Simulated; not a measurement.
# K2LiAlF6, PBEsol: a self-consistent calculation at fixed positions

Program: an electronic-structure code (development build), plane waves with its own PAW datasets. The cell is a slab in vacuum. It was generated, and needn't be a real material.

## Input

Lengths are in Å, energies in eV and positions fractional. Keys for the starting density, mixing and convergence are left out.

```yaml
crystal:
  lattice:
    - [5.532392, 0.0, 0.0]
    - [-0.074252, -5.246091, 0.0]
    - [0.0, 0.0, 19.04321534]
  atoms:
    - { symbol: K, position: [0.634358, 0.864754, 0.55364681] }
    - { symbol: K, position: [0.129585, 0.366533, 0.55037437] }
    - { symbol: Li, position: [0.63184, 0.382439, 0.4513389] }
    - { symbol: Al, position: [0.110811, 0.876844, 0.44912903] }
    - { symbol: F, position: [0.345652, 0.107128, 0.44983437] }
    - { symbol: F, position: [0.346742, 0.659669, 0.45208627] }
    - { symbol: F, position: [0.899553, 0.642484, 0.45161278] }
    - { symbol: F, position: [0.895586, 0.104985, 0.4463532] }
    - { symbol: F, position: [0.122214, 0.870407, 0.54138216] }
    - { symbol: F, position: [0.633649, 0.37913, 0.55291415] }
kpoints:
  mp_grid: { grid: [3, 4, 1], shift: [0.5, 0.0, 0.0] }
magnetization:
  spin_polarized: false
scf:
  occupations: { method: gaussian, width: 0.0127 }
  lower_state_search: "off"
hamiltonian:
  pseudopotentials: { kind: paw }
  xc: pbesol
efield:
  axis: 3
  dipole_correction: true
basis:
  ecutwfc: 420
```

## Result

- Free energy: -8575.1696 eV per cell, -857.5170 eV per atom (its zero depends on the PAW datasets)
- Energy extrapolated to zero smearing: -8575.1696 eV per cell
- Valence electrons: 66
- k-points at the start of the run: 7
- Spin: not polarised

Electrons near each atom are the smooth valence density's integral over a sphere (radii in Å: K 1.40, Li 1.40, Al 1.40, F 0.96). The spheres may overlap, only waves up to 11 Å⁻¹ are summed, and the values aren't ionic charges.

| Atom | Electrons |
|---|---|
| K 1 | 7.86 |
| K 2 | 7.87 |
| Li 3 | 3.13 |
| Al 4 | 5.50 |
| F 5 | 6.76 |
| F 6 | 6.77 |
| F 7 | 6.80 |
| F 8 | 6.78 |
| F 9 | 6.78 |
| F 10 | 6.68 |

Long-wave Fourier components of the smooth valence density, as the integral over the cell of the density times exp(-iG·r), in electrons:

| h k l | d, Å | Re | Im |
|---|---|---|---|
| 0 0 1 | 19.043 | -62.1 | -0.73 |
| 0 0 2 | 9.522 | 51.3 | 1.46 |
| 0 0 3 | 6.348 | -35.6 | -2.15 |
| 1 0 0 | 5.532 | 3.06 | -1.68 |
| 1 0 1 | 5.312 | -4.15 | 0.57 |
| 1 0 -1 | 5.312 | -1.79 | 2.93 |
| 0 1 0 | 5.246 | 1.61 | 2.20 |
| 0 1 1 | 5.058 | -0.97 | -3.38 |
| 0 1 -1 | 5.058 | -2.06 | -1.04 |
| 1 0 2 | 4.783 | 4.81 | 0.14 |
| 1 0 -2 | 4.783 | 0.61 | -3.98 |
| 0 0 4 | 4.761 | 17.7 | 2.74 |
| 0 1 2 | 4.595 | 0.24 | 4.27 |
| 0 1 -2 | 4.595 | 2.22 | 0.15 |

This state isn't known to be the ground state.
